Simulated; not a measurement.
# SnLuAu, a composed functional: a self-consistent calculation at fixed positions

Program: an electronic-structure code (development build), plane waves with its own PAW datasets. The cell is a slab in vacuum. It was generated, and needn't be a real material.

## Input

Lengths are in Å, energies in eV and positions fractional. Keys for the starting density, mixing and convergence are left out.

```yaml
crystal:
  lattice:
    - [4.670339, 0.0, 0.0]
    - [-0.023185, 4.60039, 0.0]
    - [0.0, 0.0, 18.84443092]
  atoms:
    - { symbol: Sn, position: [0.151464, 0.044935, 0.45106165] }
    - { symbol: Lu, position: [0.612734, 0.633165, 0.47786627] }
    - { symbol: Au, position: [0.589702, 0.092066, 0.54893836] }
kpoints:
  mp_grid: { grid: [4, 4, 1], shift: [0.0, 0.0, 0.0] }
magnetization:
  spin_polarized: false
scf:
  occupations: { method: fermi_dirac, width: 0.0339 }
  lower_state_search: "off"
hamiltonian:
  pseudopotentials: { kind: paw }
  xc:
    exchange: { pbe: { weight: 1.0, kappa: 0.819, mu: 0.1217 } }
    correlation: lyp
efield:
  axis: 3
  dipole_correction: true
  amplitude: -0.185
basis:
  ecutwfc: 420
```

## Result

- Free energy: -33491.6833 eV per cell, -11163.8944 eV per atom (its zero depends on the PAW datasets)
- Energy extrapolated to zero smearing: -33491.6790 eV per cell
- Valence electrons: 58
- k-points at the start of the run: 10
- Spin: not polarised

Electrons near each atom are the smooth valence density's integral over a sphere (radii in Å: Sn 1.40, Lu 1.40, Au 1.40). The spheres may overlap, only waves up to 11 Å⁻¹ are summed, and the values aren't ionic charges.

| Atom | Electrons |
|---|---|
| Sn 1 | 12.23 |
| Lu 2 | 22.89 |
| Au 3 | 17.91 |

Long-wave Fourier components of the smooth valence density, as its integral over the cell times exp(-iG·r), in electrons:

| h k l | d, Å | Re | Im |
|---|---|---|---|
| 0 0 1 | 18.844 | -55.4 | -1.86 |
| 0 0 2 | 9.422 | 48.2 | 3.63 |
| 0 0 3 | 6.282 | -38.0 | -5.27 |
| 0 0 4 | 4.711 | 26.6 | 6.81 |
| 1 0 0 | 4.670 | -22.4 | 12.7 |
| 0 1 0 | 4.600 | 9.54 | 3.91 |
| 1 0 1 | 4.533 | 18.5 | -16.1 |
| 1 0 -1 | 4.533 | 24.9 | -8.98 |
| 0 1 1 | 4.469 | -4.73 | -1.70 |
| 0 1 -1 | 4.469 | -12.1 | -6.92 |
| 1 0 2 | 4.184 | -14.0 | 18.4 |
| 1 0 -2 | 4.184 | -25.6 | 5.66 |
| 0 1 2 | 4.134 | -1.69 | 0.38 |
| 0 1 -2 | 4.134 | 12.2 | 10.4 |

This state isn't known to be the ground state.
